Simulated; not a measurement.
# Ni2LaAu2, r2SCAN: a self-consistent calculation at fixed positions

Program: an electronic-structure code (development build), plane waves with its own PAW datasets. The cell is a known structure type with other elements put in, then strained and with its atoms displaced. It was generated, and needn't be a real material.

## Input

Lengths are in Å, energies in eV and positions fractional. Keys for the starting density, mixing and convergence are left out.

```yaml
crystal:
  lattice:
    - [-0.029345, 4.109236, -0.000907]
    - [4.176439, -0.029345, 0.007825]
    - [2.064094, 2.041041, -4.99854]
  atoms:
    - { symbol: Ni, position: [0.746283, 0.230671, 0.491314] }
    - { symbol: Ni, position: [0.250925, 0.756742, 0.504546] }
    - { symbol: La, position: [0.000847, 0.997491, 0.012151] }
    - { symbol: Au, position: [0.366065, 0.352024, 0.270415] }
    - { symbol: Au, position: [0.630567, 0.636759, 0.75496] }
kpoints:
  mp_grid: { grid: [5, 5, 4], shift: [0.0, 0.0, 0.0] }
magnetization:
  spin_polarized: false
scf:
  occupations: { method: fermi_dirac }
  lower_state_search: "off"
hamiltonian:
  pseudopotentials: { kind: paw }
  xc: r2scan
basis:
  ecutwfc: 500
```

## Result

- Free energy: -44282.8727 eV per cell, -8856.5745 eV per atom (its zero depends on the PAW datasets)
- Energy extrapolated to zero smearing: -44282.8182 eV per cell
- Valence electrons: 85
- k-points at the start of the run: 51
- Spin: not polarised

Electrons near each atom are the smooth valence density's integral over a sphere (radii in Å: Ni 1.38, La 1.40, Au 1.40). The spheres may overlap, only waves up to 11 Å⁻¹ are summed, and the values aren't ionic charges.

| Atom | Electrons |
|---|---|
| Ni 1 | 18.08 |
| Ni 2 | 18.04 |
| La 3 | 8.23 |
| Au 4 | 18.37 |
| Au 5 | 18.29 |

Long-wave Fourier components of the smooth valence density, as its integral over the cell times exp(-iG·r), in electrons:

| h k l | d, Å | Re | Im |
|---|---|---|---|
| 0 0 1 | 5.002 | -26.5 | -0.86 |
| 0 1 0 | 3.859 | -9.43 | -0.42 |
| 0 1 1 | 3.849 | -19.1 | 0.38 |
| 1 0 1 | 3.801 | -12.3 | 0.93 |
| 1 0 0 | 3.800 | -13.6 | -0.23 |
| 1 -1 0 | 2.950 | -0.15 | 0.18 |
| 1 1 1 | 2.908 | -0.22 | -2.66 |
| 0 1 -1 | 2.611 | 18.3 | 2.15 |
| 0 1 2 | 2.601 | 21.2 | -1.89 |
| 1 0 2 | 2.590 | 15.3 | -2.78 |
| 1 0 -1 | 2.589 | 17.7 | 1.62 |
| 1 -1 1 | 2.544 | 25.6 | -0.48 |
| 1 -1 -1 | 2.538 | 27.9 | -0.93 |
| 1 1 0 | 2.517 | 24.5 | 1.07 |

This state isn't known to be the ground state.
